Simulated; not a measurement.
# Pt4Ba2Hg8, r2SCAN: a self-consistent calculation at fixed positions

Program: an electronic-structure code (development build), plane waves with its own PAW datasets. The cell is a known structure type with other elements put in, then strained and with its atoms displaced. It was generated, and needn't be a real material.

## Input

Lengths are in Å, energies in eV and positions fractional. Keys for the starting density, mixing and convergence are left out.

```yaml
crystal:
  lattice:
    - [8.483204, 0.043893, 0.006181]
    - [0.043893, 8.37168, 0.341196]
    - [0.003295, 0.181865, 4.46484]
  atoms:
    - { symbol: Pt, position: [0.27494, 0.280672, 0.04485] }
    - { symbol: Pt, position: [0.24109, 0.766134, 0.49131] }
    - { symbol: Pt, position: [0.734557, 0.709729, 0.98833] }
    - { symbol: Pt, position: [0.786727, 0.214518, 0.512097] }
    - { symbol: Ba, position: [0.990117, 0.989448, 0.982435] }
    - { symbol: Ba, position: [0.502881, 0.502535, 0.527549] }
    - { symbol: Hg, position: [0.835815, 0.415894, 0.974193] }
    - { symbol: Hg, position: [0.109891, 0.335118, 0.496277] }
    - { symbol: Hg, position: [0.138855, 0.590199, 0.002396] }
    - { symbol: Hg, position: [0.891176, 0.6321, 0.508138] }
    - { symbol: Hg, position: [0.34857, 0.086758, 0.515383] }
    - { symbol: Hg, position: [0.583031, 0.179577, 0.009899] }
    - { symbol: Hg, position: [0.651335, 0.912549, 0.488479] }
    - { symbol: Hg, position: [0.4037, 0.854845, 0.03192] }
kpoints:
  mp_grid: { grid: [2, 2, 4], shift: [0.0, 0.5, 0.5] }
magnetization:
  spin_polarized: false
scf:
  occupations: { method: fermi_dirac }
  lower_state_search: "off"
hamiltonian:
  pseudopotentials: { kind: paw }
  xc: r2scan
basis:
  ecutwfc: 500
```

## Result

- Free energy: -172702.5956 eV per cell, -12335.8997 eV per atom (its zero depends on the PAW datasets)
- Energy extrapolated to zero smearing: -172702.5004 eV per cell
- Valence electrons: 252
- k-points at the start of the run: 8
- Spin: not polarised

Electrons near each atom are the smooth valence density's integral over a sphere (radii in Å: Pt 1.40, Ba 1.40, Hg 1.40). The spheres may overlap, only waves up to 11 Å⁻¹ are summed, and the values aren't ionic charges.

| Atom | Electrons |
|---|---|
| Pt 1 | 17.11 |
| Pt 2 | 17.03 |
| Pt 3 | 17.09 |
| Pt 4 | 16.99 |
| Ba 5 | 7.36 |
| Ba 6 | 7.38 |
| Hg 7 | 18.77 |
| Hg 8 | 18.75 |
| Hg 9 | 18.67 |
| Hg 10 | 18.75 |
| Hg 11 | 18.72 |
| Hg 12 | 18.69 |
| Hg 13 | 18.66 |
| Hg 14 | 18.72 |

Long-wave Fourier components of the smooth valence density, as its integral over the cell times exp(-iG·r), in electrons:

| h k l | d, Å | Re | Im |
|---|---|---|---|
| 1 0 0 | 8.483 | -2.27 | 0.69 |
| 0 1 0 | 8.351 | -4.71 | -2.92 |
| 1 1 0 | 5.982 | -51.8 | -3.79 |
| 1 -1 0 | 5.920 | -47.9 | -5.47 |
| 0 0 1 | 4.454 | -0.92 | -1.96 |
| 2 0 0 | 4.241 | -43.2 | 6.19 |
| 0 2 0 | 4.175 | -34.4 | -3.47 |
| 0 1 1 | 4.070 | -17.5 | -3.17 |
| 1 0 1 | 3.945 | -19.3 | 6.37 |
| 1 0 -1 | 3.942 | -2.08 | -3.30 |
| 0 1 -1 | 3.803 | -18.1 | 4.49 |
| 2 1 0 | 3.797 | 1.47 | 1.47 |
| 2 -1 0 | 3.766 | 7.58 | 5.46 |
| 1 2 0 | 3.761 | 12.1 | -1.09 |

This state isn't known to be the ground state.
